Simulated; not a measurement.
# Ba3As4Ca4, a composed functional: a self-consistent calculation at fixed positions

Program: an electronic-structure code (development build), plane waves with its own PAW datasets. The cell is a known structure type with other elements put in, then strained and with its atoms displaced. It was generated, and needn't be a real material.

## Input

Lengths are in Å, energies in eV and positions fractional. Keys for the starting density, mixing and convergence are left out.

```yaml
crystal:
  lattice:
    - [-0.006775, 8.041575, 0.074796]
    - [5.102274, -0.004442, 0.019267]
    - [2.515709, 3.937014, -8.60479]
  atoms:
    - { symbol: Ba, position: [0.025578, 0.967502, 0.986498] }
    - { symbol: Ba, position: [0.641677, 0.05645, 0.731488] }
    - { symbol: Ba, position: [0.379432, 0.893616, 0.239021] }
    - { symbol: As, position: [0.682547, 0.538416, 0.002323] }
    - { symbol: As, position: [0.317421, 0.527897, 0.982178] }
    - { symbol: As, position: [0.243035, 0.228538, 0.546096] }
    - { symbol: As, position: [0.78016, 0.802512, 0.412184] }
    - { symbol: Ca, position: [0.617916, 0.33268, 0.359473] }
    - { symbol: Ca, position: [0.991782, 0.303546, 0.35341] }
    - { symbol: Ca, position: [0.365323, 0.661887, 0.642619] }
    - { symbol: Ca, position: [0.960362, 0.694433, 0.641989] }
kpoints:
  mp_grid: { grid: [3, 4, 2], shift: [0.5, 0.5, 0.5] }
magnetization:
  spin_polarized: false
scf:
  occupations: { method: fermi_dirac }
  lower_state_search: "off"
hamiltonian:
  pseudopotentials: { kind: paw }
  xc: { exchange: r2scan, correlation: pbesol }
basis:
  ecutwfc: 500
```

## Result

- Free energy: -44714.4106 eV per cell, -4064.9464 eV per atom (its zero depends on the PAW datasets)
- Energy extrapolated to zero smearing: -44714.2353 eV per cell
- Valence electrons: 130
- k-points at the start of the run: 12
- Spin: not polarised

Electrons near each atom are the smooth valence density's integral over a sphere (radii in Å: Ba 1.40, As 1.40, Ca 1.40). The spheres may overlap, only waves up to 11 Å⁻¹ are summed, and the values aren't ionic charges.

| Atom | Electrons |
|---|---|
| Ba 1 | 7.34 |
| Ba 2 | 7.42 |
| Ba 3 | 7.36 |
| As 4 | 13.94 |
| As 5 | 13.96 |
| As 6 | 14.11 |
| As 7 | 14.14 |
| Ca 8 | 8.53 |
| Ca 9 | 8.47 |
| Ca 10 | 8.47 |
| Ca 11 | 8.45 |

Long-wave Fourier components of the smooth valence density, as its integral over the cell times exp(-iG·r), in electrons:

| h k l | d, Å | Re | Im |
|---|---|---|---|
| 0 0 1 | 8.650 | -11.7 | -1.40 |
| 1 0 0 | 7.344 | -6.28 | 1.19 |
| 1 0 1 | 7.240 | 0.52 | -2.08 |
| 0 1 0 | 4.904 | -15.3 | 7.57 |
| 0 1 1 | 4.884 | -22.3 | 7.31 |
| 1 0 -1 | 4.728 | -19.4 | -0.92 |
| 1 0 2 | 4.645 | -19.5 | -3.53 |
| 0 0 2 | 4.325 | 28.8 | 5.54 |
| 1 -1 0 | 4.312 | 22.9 | 2.63 |
| 1 1 1 | 4.304 | 14.8 | -4.99 |
| 2 0 1 | 4.020 | 1.60 | -7.11 |
| 1 1 0 | 3.879 | -3.10 | 1.98 |
| 1 -1 -1 | 3.865 | 0.71 | 0.50 |
| 1 -1 1 | 3.853 | -5.33 | -0.17 |

This state isn't known to be the ground state.
